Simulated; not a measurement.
# Y2K2Fe4O10, PBE +U: a self-consistent calculation at fixed positions

Program: an electronic-structure code (development build), plane waves with its own PAW datasets. The cell is a known structure type with other elements put in, at an estimated volume. It was generated, and needn't be a real material.

## Input

Lengths are in Å, energies in eV and positions fractional. Keys for the starting density, mixing and convergence are left out.

```yaml
crystal:
  lattice:
    - [3.9319528, 0.0, 0.0]
    - [0.0, 3.91209924, 0.0]
    - [0.0, 0.0, 15.12521351]
  atoms:
    - { symbol: "Y", position: [0.0, 0.0, 0.25] }
    - { symbol: "Y", position: [0.0, 0.0, 0.75] }
    - { symbol: K, position: [0.0, 0.0, 0.0] }
    - { symbol: K, position: [0.0, 0.0, 0.5] }
    - { symbol: Fe, position: [0.5, 0.5, 0.131995] }
    - { symbol: Fe, position: [0.5, 0.5, 0.631995] }
    - { symbol: Fe, position: [0.5, 0.5, 0.368005] }
    - { symbol: Fe, position: [0.5, 0.5, 0.868005] }
    - { symbol: O, position: [0.5, 0.5, 0.0] }
    - { symbol: O, position: [0.5, 0.5, 0.5] }
    - { symbol: O, position: [0.5, 0.0, 0.15685] }
    - { symbol: O, position: [0.5, 0.0, 0.65685] }
    - { symbol: O, position: [0.5, 0.0, 0.34315] }
    - { symbol: O, position: [0.5, 0.0, 0.84315] }
    - { symbol: O, position: [0.0, 0.5, 0.15635] }
    - { symbol: O, position: [0.0, 0.5, 0.65635] }
    - { symbol: O, position: [0.0, 0.5, 0.34365] }
    - { symbol: O, position: [0.0, 0.5, 0.84365] }
kpoints:
  mp_grid: { grid: [5, 5, 2], shift: [0.5, 0.5, 0.0] }
magnetization:
  spin_polarized: true
scf:
  occupations: { method: fermi_dirac }
hamiltonian:
  pseudopotentials: { kind: paw }
  xc: pbe
  hubbard: { projectors: atomic, sites: [{ species: Fe, l: d, u_eff: 4.02 }] }
basis:
  ecutwfc: 420
```

## Result

- Free energy: -34371.0131 eV per cell, -1909.5007 eV per atom (its zero depends on the PAW datasets)
- Energy extrapolated to zero smearing: -34370.9678 eV per cell
- Valence electrons: 164
- k-points at the start of the run: 26 (the crystal's symmetry wasn't imposed)
- Spin: collinear
- Total spin moment of the cell: about 0.0 μB

Electrons near each atom are the smooth valence density's integral over a sphere (radii in Å: Y 1.40, K 1.40, Fe 1.40, O 0.95). The spheres may overlap, only waves up to 11 Å⁻¹ are summed, and the values aren't ionic charges. The spin moments are the program's own, from other spheres that don't overlap.

| Atom | Electrons | Spin moment, μB |
|---|---|---|
| Y 1 | 8.89 | 0.00 |
| Y 2 | 8.89 | 0.00 |
| K 3 | 7.88 | 0.00 |
| K 4 | 7.88 | 0.00 |
| Fe 5 | 15.75 | -3.65 |
| Fe 6 | 15.75 | 3.65 |
| Fe 7 | 15.75 | -3.65 |
| Fe 8 | 15.75 | 3.65 |
| O 9 | 5.60 | 0.00 |
| O 10 | 5.60 | 0.00 |
| O 11 | 5.70 | -0.16 |
| O 12 | 5.70 | 0.16 |
| O 13 | 5.70 | -0.16 |
| O 14 | 5.70 | 0.16 |
| O 15 | 5.70 | -0.16 |
| O 16 | 5.70 | 0.16 |
| O 17 | 5.70 | -0.16 |
| O 18 | 5.70 | 0.16 |

Long-wave Fourier components of the smooth valence density, as its integral over the cell times exp(-iG·r), in electrons:

| h k l | d, Å | Re | Im |
|---|---|---|---|
| 0 0 2 | 7.563 | -14.3 | 0.00 |
| 1 0 0 | 3.932 | -34.8 | 0.00 |
| 0 1 0 | 3.912 | -34.8 | 0.00 |
| 0 0 4 | 3.781 | -42.0 | 0.00 |
| 1 0 2 | 3.489 | -6.37 | 0.00 |
| 1 0 -2 | 3.489 | -6.37 | 0.00 |
| 0 1 2 | 3.475 | -6.57 | 0.00 |
| 0 1 -2 | 3.475 | -6.57 | 0.00 |
| 1 1 0 | 2.773 | 35.7 | 0.00 |
| 1 -1 0 | 2.773 | 35.7 | 0.00 |
| 1 0 4 | 2.725 | 51.6 | 0.00 |
| 1 0 -4 | 2.725 | 51.6 | 0.00 |
| 0 1 4 | 2.719 | 51.8 | 0.00 |
| 0 1 -4 | 2.719 | 51.8 | 0.00 |

This state isn't known to be the ground state.
